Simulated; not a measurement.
# Co4Rh4As4, r2SCAN with spin-orbit coupling: a self-consistent calculation at fixed positions

Program: an electronic-structure code (development build), plane waves with its own PAW datasets. The cell is strained, with displaced atoms. It was generated, and needn't be a real material.

## Input

Lengths are in Å, energies in eV and positions fractional. Keys for the starting density, mixing and convergence are left out.

```yaml
crystal:
  lattice:
    - [6.089403, -0.005257, -0.019119]
    - [-0.003328, 3.863106, -0.046972]
    - [-0.022708, -0.088139, 7.266459]
  atoms:
    - { symbol: Co, position: [0.844752, 0.230203, 0.059247] }
    - { symbol: Co, position: [0.644298, 0.73236, 0.545002] }
    - { symbol: Co, position: [0.377556, 0.246956, 0.435703] }
    - { symbol: Co, position: [0.139646, 0.777497, 0.93757] }
    - { symbol: Rh, position: [0.985474, 0.230856, 0.651549] }
    - { symbol: Rh, position: [0.535435, 0.74847, 0.156841] }
    - { symbol: Rh, position: [0.448709, 0.2469, 0.82321] }
    - { symbol: Rh, position: [0.020015, 0.801392, 0.310982] }
    - { symbol: As, position: [0.244934, 0.210628, 0.090882] }
    - { symbol: As, position: [0.258589, 0.805528, 0.646222] }
    - { symbol: As, position: [0.745743, 0.241055, 0.380061] }
    - { symbol: As, position: [0.784122, 0.738237, 0.889246] }
kpoints:
  mp_grid: { grid: [3, 5, 3], shift: [0.0, 0.5, 0.5] }
magnetization:
  noncollinear: true
  spin_orbit: true
scf:
  occupations: { method: gaussian, width: 0.1872 }
hamiltonian:
  pseudopotentials: { kind: paw_fr }
  xc: r2scan
basis:
  ecutwfc: 500
```

## Result

- Free energy: -65600.7296 eV per cell, -5466.7275 eV per atom (its zero depends on the PAW datasets)
- Energy extrapolated to zero smearing: -65600.6239 eV per cell
- Valence electrons: 196
- k-points at the start of the run: 23
- Spin: spinor wavefunctions, with every site's spin moment under 0.01 μB

Electrons near each atom are the smooth valence density's integral over a sphere (radii in Å: Co 1.39, Rh 1.40, As 1.40). The spheres may overlap, only waves up to 11 Å⁻¹ are summed, and the values aren't ionic charges.

| Atom | Electrons |
|---|---|
| Co 1 | 17.00 |
| Co 2 | 16.81 |
| Co 3 | 16.74 |
| Co 4 | 17.41 |
| Rh 5 | 16.30 |
| Rh 6 | 16.20 |
| Rh 7 | 16.34 |
| Rh 8 | 16.18 |
| As 9 | 14.71 |
| As 10 | 14.58 |
| As 11 | 14.60 |
| As 12 | 14.50 |

Long-wave Fourier components of the smooth valence density, as its integral over the cell times exp(-iG·r), in electrons:

| h k l | d, Å | Re | Im |
|---|---|---|---|
| 0 0 1 | 7.265 | 4.04 | 0.58 |
| 1 0 0 | 6.089 | 1.05 | 0.12 |
| 1 0 -1 | 4.681 | 2.40 | -5.24 |
| 1 0 1 | 4.652 | 20.9 | -2.44 |
| 0 1 0 | 3.862 | 15.3 | -1.10 |
| 0 0 2 | 3.632 | 20.3 | -0.43 |
| 0 1 -1 | 3.445 | 8.20 | 6.16 |
| 0 1 1 | 3.376 | -4.98 | 2.74 |
| 1 -1 0 | 3.264 | 10.2 | -11.7 |
| 1 1 0 | 3.259 | 5.22 | -5.36 |
| 1 0 -2 | 3.128 | 3.98 | 6.58 |
| 1 0 2 | 3.111 | -8.50 | 5.31 |
| 2 0 0 | 3.045 | -9.34 | 4.93 |
| 1 1 -1 | 3.000 | 0.51 | 5.90 |

A later search on this cell and these settings reached a state 44 meV per atom lower, so the state above isn't the ground state.
